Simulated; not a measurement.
# Fe2, a composed functional: a self-consistent calculation at fixed positions

Program: an electronic-structure code (development build), plane waves with its own PAW datasets. The cell is a known structure type with other elements put in, at an estimated volume. It was generated, and needn't be a real material.

## Input

Lengths are in Å, energies in eV and positions fractional. Keys for the starting density, mixing and convergence are left out.

```yaml
crystal:
  lattice:
    - [2.204372, 0.0, 0.0]
    - [1.102186, -2.266592, 0.0]
    - [0.0, 0.0, -3.822096]
  atoms:
    - { symbol: Fe, position: [0.105, 0.79, 0.75] }
    - { symbol: Fe, position: [0.895, 0.21, 0.25] }
kpoints:
  mp_grid: { grid: [9, 8, 5], shift: [0.5, 0.5, 0.5] }
magnetization:
  spin_polarized: false
scf:
  occupations: { method: fermi_dirac }
  lower_state_search: "off"
hamiltonian:
  pseudopotentials: { kind: paw }
  xc: { exchange: { rpbe: 0.3, b88: 0.7 }, correlation: pbesol }
basis:
  ecutwfc: 420
```

## Result

- Free energy: -8982.0013 eV per cell, -4491.0007 eV per atom (its zero depends on the PAW datasets)
- Energy extrapolated to zero smearing: -8981.9478 eV per cell
- Valence electrons: 32
- k-points at the start of the run: 108
- Spin: not polarised

Electrons near each atom are the smooth valence density's integral over a sphere (radii in Å: Fe 1.40). The spheres may overlap, only waves up to 11 Å⁻¹ are summed, and the values aren't ionic charges.

| Atom | Electrons |
|---|---|
| Fe 1 | 16.87 |
| Fe 2 | 16.87 |

Long-wave Fourier components of the smooth valence density, as its integral over the cell times exp(-iG·r), in electrons:

| h k l | d, Å | Re | Im |
|---|---|---|---|
| 0 1 0 | 2.267 | 4.72 | 0.00 |
| 1 0 0 | 1.982 | 13.1 | 0.00 |
| 1 1 0 | 1.982 | 13.1 | 0.00 |
| 0 1 1 | 1.950 | -15.8 | 0.00 |
| 0 1 -1 | 1.950 | 15.8 | 0.00 |
| 0 0 2 | 1.911 | -16.0 | 0.00 |
| 1 0 1 | 1.760 | 8.90 | 0.00 |
| 1 0 -1 | 1.760 | -8.90 | 0.00 |
| 1 1 1 | 1.760 | -8.90 | 0.00 |
| 1 1 -1 | 1.760 | 8.90 | 0.00 |
| 0 1 2 | 1.461 | -2.75 | 0.00 |
| 0 1 -2 | 1.461 | -2.75 | 0.00 |
| 1 0 2 | 1.376 | -8.09 | 0.00 |
| 1 0 -2 | 1.376 | -8.09 | 0.00 |

This state isn't known to be the ground state.
